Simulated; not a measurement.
# Ge2Mn, PBE +U with spin-orbit coupling: a self-consistent calculation at fixed positions

Program: an electronic-structure code (development build), plane waves with its own PAW datasets. The cell is a known structure type with other elements put in, at an estimated volume. It was generated, and needn't be a real material.

## Input

Lengths are in Å, energies in eV and positions fractional. Keys for the starting density, mixing and convergence are left out.

```yaml
crystal:
  lattice:
    - [0.0, 3.285687, 0.0]
    - [3.285687, 0.0, 0.0]
    - [1.642844, 1.642844, -4.053667]
  atoms:
    - { symbol: Ge, position: [0.3333, 0.3333, 0.3334] }
    - { symbol: Ge, position: [0.6667, 0.6667, 0.6666] }
    - { symbol: Mn, position: [0.0, 0.0, 0.0], spin: 4.5, spin_axis: [0.04431, -0.85501, 0.51672] }
kpoints:
  mp_grid: { grid: [6, 6, 5], shift: [0.5, 0.5, 0.5] }
magnetization:
  noncollinear: true
  spin_orbit: true
scf:
  occupations: { method: fermi_dirac }
hamiltonian:
  pseudopotentials: { kind: paw_fr }
  xc: pbe
  hubbard:
    projectors: all-electron-ortho-atomic
    sites: [{ species: Mn, l: d, u_eff: 4.06 }]
basis:
  ecutwfc: 420
```

## Result

- Free energy: -12486.1615 eV per cell, -4162.0538 eV per atom (its zero depends on the PAW datasets)
- Energy extrapolated to zero smearing: -12486.1384 eV per cell
- Valence electrons: 43
- k-points at the start of the run: 90
- Spin: spinor wavefunctions
- Total spin moment of the cell: about (-1.9, -2.7, 1.5) μB

Electrons near each atom are the smooth valence density's integral over a sphere (radii in Å: Ge 1.40, Mn 1.40). The spheres may overlap, only waves up to 11 Å⁻¹ are summed, and the values aren't ionic charges. The spin moments are the program's own, under a smooth weight round each atom that overlaps its neighbours', so an atom can show some of a neighbour's spin and they needn't add up to the total.

| Atom | Electrons | Spin moment (x, y, z), μB |
|---|---|---|
| Ge 1 | 13.23 | 0.04, 0.06, -0.03 |
| Ge 2 | 13.23 | 0.04, 0.06, -0.03 |
| Mn 3 | 14.42 | -1.89, -2.69, 1.50 |

Eigenvalues of the Hubbard occupation matrices (spin and orbital together):

- Mn 3 3d: 0.10 0.14 0.17 0.17 0.19 0.95 0.96 0.96 0.96 0.99

Long-wave Fourier components of the smooth valence density, as its integral over the cell times exp(-iG·r), in electrons:

| h k l | d, Å | Re | Im |
|---|---|---|---|
| 0 0 1 | 4.054 | 0.83 | 0.00 |
| 0 1 1 | 3.045 | 0.70 | 0.00 |
| 1 0 1 | 3.045 | 0.70 | 0.00 |
| 0 1 0 | 3.045 | 0.70 | 0.00 |
| 1 0 0 | 3.045 | 0.70 | 0.00 |
| 1 -1 0 | 2.323 | 25.0 | 0.00 |
| 1 1 1 | 2.323 | 25.0 | 0.00 |
| 0 1 2 | 2.087 | 22.9 | 0.00 |
| 1 0 2 | 2.087 | 22.9 | 0.00 |
| 0 1 -1 | 2.087 | 22.9 | 0.00 |
| 1 0 -1 | 2.087 | 22.9 | 0.00 |
| 0 0 2 | 2.027 | 0.23 | 0.00 |
| 1 1 2 | 2.016 | 0.24 | 0.00 |
| 1 -1 1 | 2.016 | 0.24 | 0.00 |

This state isn't known to be the ground state.
